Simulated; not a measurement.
# LuAs, HSE06: a self-consistent calculation at fixed positions

Program: an electronic-structure code (development build), plane waves with its own PAW datasets. The cell is a known structure type with other elements put in, at an estimated volume. It was generated, and needn't be a real material.

## Input

Lengths are in Å, energies in eV and positions fractional. Keys for the starting density, mixing and convergence are left out.

```yaml
crystal:
  lattice:
    - [0.0, 2.811504, 2.811504]
    - [2.811504, 0.0, 2.811504]
    - [2.811504, 2.811504, 0.0]
  atoms:
    - { symbol: Lu, position: [0.0, 0.0, 0.0] }
    - { symbol: As, position: [0.5, 0.5, 0.5] }
kpoints:
  mp_grid: { grid: [3, 3, 3], shift: [0, 0, 0] }
magnetization:
  spin_polarized: false
scf:
  occupations: { method: fermi_dirac }
hamiltonian:
  pseudopotentials: { kind: paw }
  xc: hse06
basis:
  ecutwfc: 420
```

## Result

The hybrid ran on the mesh above. Its free energy and density were then corrected to a 6×6×6 mesh, by adding the change that a PBE run showed between the two meshes.

- Free energy: -19592.6547 eV per cell, -9796.3274 eV per atom (its zero depends on the PAW datasets)
- Valence electrons: 40
- k-points at the start of the run: 4
- Spin: not polarised

Electrons near each atom are the smooth valence density's integral over a sphere (radii in Å: Lu 1.40, As 1.40). The spheres may overlap, only waves up to 11 Å⁻¹ are summed, and the values aren't ionic charges.

| Atom | Electrons |
|---|---|
| Lu 1 | 22.87 |
| As 2 | 14.36 |

Long-wave Fourier components of the smooth valence density, as its integral over the cell times exp(-iG·r), in electrons:

| h k l | d, Å | Re | Im |
|---|---|---|---|
| 0 0 1 | 3.246 | 7.26 | 0.00 |
| 0 1 0 | 3.246 | 7.26 | 0.00 |
| 1 0 0 | 3.246 | 7.26 | 0.00 |
| 1 1 1 | 3.246 | 7.26 | 0.00 |
| 0 1 1 | 2.812 | 26.2 | 0.00 |
| 1 0 1 | 2.812 | 26.2 | 0.00 |
| 1 1 0 | 2.812 | 26.2 | 0.00 |
| 0 1 -1 | 1.988 | 19.6 | 0.00 |
| 1 0 -1 | 1.988 | 19.6 | 0.00 |
| 1 1 2 | 1.988 | 19.6 | 0.00 |
| 1 2 1 | 1.988 | 19.6 | 0.00 |
| 1 -1 0 | 1.988 | 19.6 | 0.00 |
| 2 1 1 | 1.988 | 19.6 | 0.00 |
| 0 1 2 | 1.695 | 4.49 | 0.00 |

This state isn't known to be the ground state.
